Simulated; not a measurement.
# B2GdRh3, PBE: a self-consistent calculation at fixed positions

Program: an electronic-structure code (development build), plane waves with its own PAW datasets. The cell matches entry 1510706 of the Crystallography Open Database, at 0.975 times its volume per atom.

## Input

Lengths are in Å, energies in eV and positions fractional. Keys for the starting density, mixing and convergence are left out.

```yaml
crystal:
  lattice:
    - [5.3580562, 0.0, 0.0]
    - [-2.6790281, 4.64021749, 0.0]
    - [0.0, 0.0, 3.08611344]
  atoms:
    - { symbol: B, position: [0.3333, 0.6667, 0.0] }
    - { symbol: B, position: [0.6666, 0.3333, 0.0] }
    - { symbol: Gd, position: [0.0, 0.0, 0.0], spin: 7, spin_axis: [1.0, 0.0, 0.0] }
    - { symbol: Rh, position: [0.5, 0.0, 0.5], spin: 1, spin_axis: [1.0, 0.0, 0.0] }
    - { symbol: Rh, position: [0.5, 0.5, 0.5], spin: 1, spin_axis: [1.0, 0.0, 0.0] }
    - { symbol: Rh, position: [0.0, 0.5, 0.5], spin: 1, spin_axis: [1.0, 0.0, 0.0] }
kpoints:
  mp_grid: { grid: [4, 4, 6], shift: [0.0, 0.0, 0.0] }
magnetization:
  noncollinear: true
  spin_orbit: false
scf:
  occupations: { method: cold, width: 0.1493 }
hamiltonian:
  pseudopotentials: { kind: paw }
  xc: pbe
basis:
  ecutwfc: 420
```

## Result

- Free energy: -28856.8539 eV per cell, -4809.4756 eV per atom (its zero depends on the PAW datasets)
- Energy extrapolated to zero smearing: -28856.8508 eV per cell
- Valence electrons: 75
- k-points at the start of the run: 28
- Spin: spinor wavefunctions
- Total spin moment of the cell: about (-6.9, 0.0, 0.0) μB

Electrons near each atom are the smooth valence density's integral over a sphere (radii in Å: B 1.15, Gd 1.40, Rh 1.40). The spheres may overlap, only waves up to 11 Å⁻¹ are summed, and the values aren't ionic charges. The spin moments are the program's own, under a smooth weight round each atom that overlaps its neighbours', so an atom can show some of a neighbour's spin and they needn't add up to the total.

| Atom | Electrons | Spin moment (x, y, z), μB |
|---|---|---|
| B 1 | 3.09 | 0.02, 0.00, 0.00 |
| B 2 | 3.09 | 0.02, 0.00, 0.00 |
| Gd 3 | 15.85 | -6.67, 0.00, 0.00 |
| Rh 4 | 16.74 | 0.03, 0.00, 0.00 |
| Rh 5 | 16.74 | 0.03, 0.00, 0.00 |
| Rh 6 | 16.74 | 0.03, 0.00, 0.00 |

Long-wave Fourier components of the smooth valence density, as its integral over the cell times exp(-iG·r), in electrons:

| h k l | d, Å | Re | Im |
|---|---|---|---|
| 0 1 0 | 4.640 | -2.14 | 0.00 |
| 1 0 0 | 4.640 | -2.14 | 0.00 |
| 1 -1 0 | 4.640 | -2.14 | 0.00 |
| 0 0 1 | 3.086 | -19.3 | 0.00 |
| 1 1 0 | 2.679 | 1.75 | 0.00 |
| 1 -2 0 | 2.679 | 1.75 | 0.00 |
| 2 -1 0 | 2.679 | 1.75 | 0.00 |
| 0 1 1 | 2.570 | 17.2 | 0.00 |
| 0 1 -1 | 2.570 | 17.2 | 0.00 |
| 1 0 1 | 2.570 | 17.2 | 0.00 |
| 1 0 -1 | 2.570 | 17.2 | 0.00 |
| 1 -1 1 | 2.570 | 17.2 | 0.00 |
| 1 -1 -1 | 2.570 | 17.2 | 0.00 |
| 0 2 0 | 2.320 | 31.7 | 0.00 |

This state isn't known to be the ground state.
